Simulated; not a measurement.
# TiS2Li, PBE: a self-consistent calculation at fixed positions

Program: an electronic-structure code (development build), plane waves with its own PAW datasets. The cell matches entry 1529788 of the Crystallography Open Database, at 1.040 times its volume per atom.

## Input

Lengths are in Å, energies in eV and positions fractional. Keys for the starting density, mixing and convergence are left out.

```yaml
crystal:
  lattice:
    - [1.752103, 3.034729, 0.0]
    - [-1.752103, 3.034729, 0.0]
    - [0.0, 0.0, 6.268769]
  atoms:
    - { symbol: Ti, position: [0.0, 0.0, 0.0] }
    - { symbol: S, position: [0.33333, 0.33334, 0.238] }
    - { symbol: S, position: [0.66667, 0.66666, 0.762] }
    - { symbol: Li, position: [0.0, 0.0, 0.5] }
kpoints:
  mp_grid: { grid: [6, 6, 3], shift: [0.0, 0.0, 0.5] }
magnetization:
  spin_polarized: false
scf:
  occupations: { method: fermi_dirac }
  lower_state_search: "off"
hamiltonian:
  pseudopotentials: { kind: paw }
  xc: pbe
basis:
  ecutwfc: 420
```

## Result

- Free energy: -4514.2624 eV per cell, -1128.5656 eV per atom (its zero depends on the PAW datasets)
- Energy extrapolated to zero smearing: -4514.2202 eV per cell
- Valence electrons: 27
- k-points at the start of the run: 17
- Spin: not polarised

Electrons near each atom are the smooth valence density's integral over a sphere (radii in Å: Ti 1.40, S 1.32, Li 1.40). The spheres may overlap, only waves up to 11 Å⁻¹ are summed, and the values aren't ionic charges.

| Atom | Electrons |
|---|---|
| Ti 1 | 10.89 |
| S 2 | 5.42 |
| S 3 | 5.42 |
| Li 4 | 2.74 |

Long-wave Fourier components of the smooth valence density, as its integral over the cell times exp(-iG·r), in electrons:

| h k l | d, Å | Re | Im |
|---|---|---|---|
| 0 0 1 | 6.269 | 8.62 | 0.00 |
| 0 0 2 | 3.134 | 3.65 | 0.00 |
| 0 1 0 | 3.035 | 6.47 | 0.00 |
| 1 1 0 | 3.035 | 6.47 | 0.00 |
| 1 0 0 | 3.035 | 6.47 | 0.00 |
| 0 1 1 | 2.732 | 0.96 | 0.00 |
| 0 1 -1 | 2.732 | 8.59 | 0.00 |
| 1 0 1 | 2.732 | 0.96 | 0.00 |
| 1 0 -1 | 2.732 | 8.59 | 0.00 |
| 1 1 1 | 2.732 | 8.59 | 0.00 |
| 1 1 -1 | 2.732 | 0.96 | 0.00 |
| 0 1 2 | 2.180 | 7.68 | 0.00 |
| 0 1 -2 | 2.180 | 8.33 | 0.00 |
| 1 0 2 | 2.180 | 7.68 | 0.00 |

This state isn't known to be the ground state.
